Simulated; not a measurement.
# Hg4S4Cl4Ge4, a composed functional: a self-consistent calculation at fixed positions

Program: an electronic-structure code (development build), plane waves with its own PAW datasets. The cell is a known structure type with other elements put in, at an estimated volume. It was generated, and needn't be a real material.

## Input

Lengths are in Å, energies in eV and positions fractional. Keys for the starting density, mixing and convergence are left out.

```yaml
crystal:
  lattice:
    - [10.082133, 0.0, 0.0]
    - [0.0, 9.030173, 0.0]
    - [0.0, 0.0, 4.18459]
  atoms:
    - { symbol: Hg, position: [0.25, 0.7172, 0.5] }
    - { symbol: Hg, position: [0.75, 0.2828, 0.5] }
    - { symbol: S, position: [0.0072, 0.7238, 0.5] }
    - { symbol: S, position: [0.9928, 0.2762, 0.5] }
    - { symbol: S, position: [0.5072, 0.2762, 0.5] }
    - { symbol: S, position: [0.4928, 0.7238, 0.5] }
    - { symbol: Hg, position: [0.5, 0.5, 0.5] }
    - { symbol: Hg, position: [0.0, 0.5, 0.5] }
    - { symbol: Cl, position: [0.25, 0.0495, 0.0] }
    - { symbol: Cl, position: [0.75, 0.9505, 0.0] }
    - { symbol: Cl, position: [0.25, 0.4743, 0.0] }
    - { symbol: Cl, position: [0.75, 0.5257, 0.0] }
    - { symbol: Ge, position: [0.0825, 0.3032, 0.0] }
    - { symbol: Ge, position: [0.9175, 0.6968, 0.0] }
    - { symbol: Ge, position: [0.5825, 0.6968, 0.0] }
    - { symbol: Ge, position: [0.4175, 0.3032, 0.0] }
kpoints:
  mp_grid: { grid: [2, 2, 4], shift: [0.5, 0.0, 0.0] }
magnetization:
  spin_polarized: false
scf:
  occupations: { method: fermi_dirac }
  lower_state_search: "off"
hamiltonian:
  pseudopotentials: { kind: paw }
  xc: { exchange: slater, correlation: pbe }
total_charge: 2
basis:
  ecutwfc: 420
```

## Result

- Free energy: -77955.1770 eV per cell, -4872.1986 eV per atom (its zero depends on the PAW datasets)
- Energy extrapolated to zero smearing: -77955.0629 eV per cell
- Valence electrons: 186
- k-points at the start of the run: 6
- Spin: not polarised

Electrons near each atom are the smooth valence density's integral over a sphere (radii in Å: Hg 1.40, S 1.32, Cl 1.28, Ge 1.40). The spheres may overlap, only waves up to 11 Å⁻¹ are summed, and the values aren't ionic charges.

| Atom | Electrons |
|---|---|
| Hg 1 | 18.53 |
| Hg 2 | 18.53 |
| S 3 | 5.91 |
| S 4 | 5.91 |
| S 5 | 5.91 |
| S 6 | 5.91 |
| Hg 7 | 19.44 |
| Hg 8 | 19.44 |
| Cl 9 | 5.95 |
| Cl 10 | 5.95 |
| Cl 11 | 6.21 |
| Cl 12 | 6.21 |
| Ge 13 | 13.00 |
| Ge 14 | 13.00 |
| Ge 15 | 13.00 |
| Ge 16 | 13.00 |

Long-wave Fourier components of the smooth valence density, as its integral over the cell times exp(-iG·r), in electrons:

| h k l | d, Å | Re | Im |
|---|---|---|---|
| 0 1 0 | 9.030 | -66.3 | 0.00 |
| 1 1 0 | 6.727 | 6.56 | 0.00 |
| 1 -1 0 | 6.727 | -6.56 | 0.00 |
| 2 0 0 | 5.041 | 19.8 | 0.00 |
| 0 2 0 | 4.515 | -30.5 | 0.00 |
| 2 1 0 | 4.402 | -35.2 | 0.00 |
| 2 -1 0 | 4.402 | -35.2 | 0.00 |
| 0 0 1 | 4.185 | -12.7 | 0.00 |
| 1 2 0 | 4.121 | -1.70 | 0.00 |
| 1 -2 0 | 4.121 | 1.70 | 0.00 |
| 0 1 1 | 3.797 | 23.1 | 0.00 |
| 0 1 -1 | 3.797 | 23.1 | 0.00 |
| 1 1 1 | 3.553 | -51.5 | 0.00 |
| 1 1 -1 | 3.553 | -51.5 | 0.00 |

This state isn't known to be the ground state.
